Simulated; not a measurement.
# Y2Pb6F4Ni2, a composed functional: a self-consistent calculation at fixed positions

Program: an electronic-structure code (development build), plane waves with its own PAW datasets. The cell is a stack of two films. It was generated, and needn't be a real material.

## Input

Lengths are in Å, energies in eV and positions fractional. Keys for the starting density, mixing and convergence are left out.

```yaml
crystal:
  lattice:
    - [4.64493, 0.009707, 0.04601]
    - [-0.009707, -4.735406, 0.064882]
    - [0.131365, -0.185245, 13.702526]
  atoms:
    - { symbol: "Y", position: [0.854356, 0.523993, 0.092329] }
    - { symbol: "Y", position: [0.859221, 0.552324, 0.463311] }
    - { symbol: Pb, position: [0.369073, 0.549974, 0.275967] }
    - { symbol: Pb, position: [0.361111, 0.545744, 0.643282] }
    - { symbol: Pb, position: [0.85813, 0.039439, 0.280885] }
    - { symbol: Pb, position: [0.866727, 0.032305, 0.646966] }
    - { symbol: Pb, position: [0.369642, 0.053796, 0.093263] }
    - { symbol: Pb, position: [0.362229, 0.046149, 0.462616] }
    - { symbol: F, position: [0.177791, 0.583595, 0.809178] }
    - { symbol: F, position: [0.678523, 0.472272, 0.918723] }
    - { symbol: F, position: [0.57095, 0.96983, 0.803873] }
    - { symbol: F, position: [0.060755, 0.081302, 0.920148] }
    - { symbol: Ni, position: [0.884891, 0.269437, 0.808999] }
    - { symbol: Ni, position: [0.380545, 0.773289, 0.916505] }
kpoints:
  mp_grid: { grid: [4, 4, 2], shift: [0.5, 0.0, 0.0] }
magnetization:
  spin_polarized: false
scf:
  occupations: { method: cold, width: 0.0606 }
  lower_state_search: "off"
hamiltonian:
  pseudopotentials: { kind: paw }
  xc: { exchange: { rpbe: 0.47, rpw86: 0.53 }, correlation: pbe }
basis:
  ecutwfc: 420
```

## Result

- Free energy: -94457.5294 eV per cell, -6746.9664 eV per atom (its zero depends on the PAW datasets)
- Energy extrapolated to zero smearing: -94457.5292 eV per cell
- Valence electrons: 170
- k-points at the start of the run: 16
- Spin: not polarised

Electrons near each atom are the smooth valence density's integral over a sphere (radii in Å: Y 1.40, Pb 1.40, F 0.96, Ni 1.38). The spheres may overlap, only waves up to 11 Å⁻¹ are summed, and the values aren't ionic charges.

| Atom | Electrons |
|---|---|
| Y 1 | 8.73 |
| Y 2 | 8.83 |
| Pb 3 | 12.08 |
| Pb 4 | 11.98 |
| Pb 5 | 12.07 |
| Pb 6 | 12.07 |
| Pb 7 | 12.06 |
| Pb 8 | 12.11 |
| F 9 | 6.69 |
| F 10 | 6.69 |
| F 11 | 6.69 |
| F 12 | 6.67 |
| Ni 13 | 17.66 |
| Ni 14 | 17.54 |

Long-wave Fourier components of the smooth valence density, as its integral over the cell times exp(-iG·r), in electrons:

| h k l | d, Å | Re | Im |
|---|---|---|---|
| 0 0 1 | 13.697 | 14.0 | 21.1 |
| 0 0 2 | 6.848 | -8.49 | 21.2 |
| 0 1 0 | 4.734 | 6.10 | -1.25 |
| 1 0 0 | 4.644 | -4.27 | -3.43 |
| 0 0 3 | 4.566 | -12.0 | 12.1 |
| 0 1 1 | 4.513 | 3.10 | 1.61 |
| 0 1 -1 | 4.437 | -3.55 | 5.71 |
| 1 0 1 | 4.425 | -8.36 | 3.48 |
| 1 0 -1 | 4.372 | 0.02 | -9.79 |
| 0 1 2 | 3.945 | 0.96 | 11.1 |
| 1 0 2 | 3.879 | -12.0 | -11.4 |
| 0 1 -2 | 3.845 | 7.34 | 11.3 |
| 1 0 -2 | 3.809 | -12.2 | -11.9 |
| 0 0 4 | 3.424 | -12.7 | -4.61 |

This state isn't known to be the ground state.
